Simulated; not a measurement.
# HgCl2, r2SCAN: a self-consistent calculation at fixed positions

Program: an electronic-structure code (development build), plane waves with its own PAW datasets. The cell is a crystal's, with a point defect. It was generated, and needn't be a real material.

## Input

Lengths are in Å, energies in eV and positions fractional. Keys for the starting density, mixing and convergence are left out.

```yaml
crystal:
  lattice:
    - [0.036625, 4.479095, -0.066546]
    - [4.405164, 0.036625, 0.008407]
    - [2.210653, 2.338921, -5.18155]
  atoms:
    - { symbol: Hg, position: [0.877564, 0.839037, 0.238417] }
    - { symbol: Cl, position: [0.306931, 0.308774, 0.345831] }
    - { symbol: Cl, position: [0.690881, 0.681594, 0.676905] }
kpoints:
  mp_grid: { grid: [5, 5, 4], shift: [0.5, 0.0, 0.0] }
magnetization:
  spin_polarized: false
scf:
  occupations: { method: fermi_dirac }
  lower_state_search: "off"
hamiltonian:
  pseudopotentials: { kind: paw }
  xc: r2scan
basis:
  ecutwfc: 500
```

## Result

- Free energy: -15995.2288 eV per cell, -5331.7429 eV per atom (its zero depends on the PAW datasets)
- Energy extrapolated to zero smearing: -15995.2277 eV per cell
- Valence electrons: 34
- k-points at the start of the run: 51
- Spin: not polarised

Electrons near each atom are the smooth valence density's integral over a sphere (radii in Å: Hg 1.40, Cl 1.28). The spheres may overlap, only waves up to 11 Å⁻¹ are summed, and the values aren't ionic charges.

| Atom | Electrons |
|---|---|
| Hg 1 | 18.35 |
| Cl 2 | 6.07 |
| Cl 3 | 6.19 |

Long-wave Fourier components of the smooth valence density, as the integral over the cell of the density times exp(-iG·r), in electrons:

| h k l | d, Å | Re | Im |
|---|---|---|---|
| 0 0 1 | 5.151 | -4.59 | -16.1 |
| 1 0 1 | 4.153 | 5.17 | -9.74 |
| 1 0 0 | 4.061 | 7.30 | 10.4 |
| 0 1 0 | 4.056 | 4.16 | 12.6 |
| 0 1 1 | 4.044 | 7.50 | -6.81 |
| 1 1 1 | 3.166 | 19.6 | 3.38 |
| 1 -1 0 | 3.114 | 19.7 | -3.23 |
| 1 0 2 | 2.766 | -1.14 | -10.0 |
| 1 1 2 | 2.720 | 2.43 | -10.6 |
| 0 1 -1 | 2.714 | -3.45 | 7.27 |
| 0 1 2 | 2.703 | 1.18 | -11.1 |
| 1 -1 1 | 2.694 | -4.73 | -11.0 |
| 1 0 -1 | 2.685 | -1.62 | 9.08 |
| 1 1 0 | 2.675 | -6.53 | 11.0 |

This state isn't known to be the ground state.
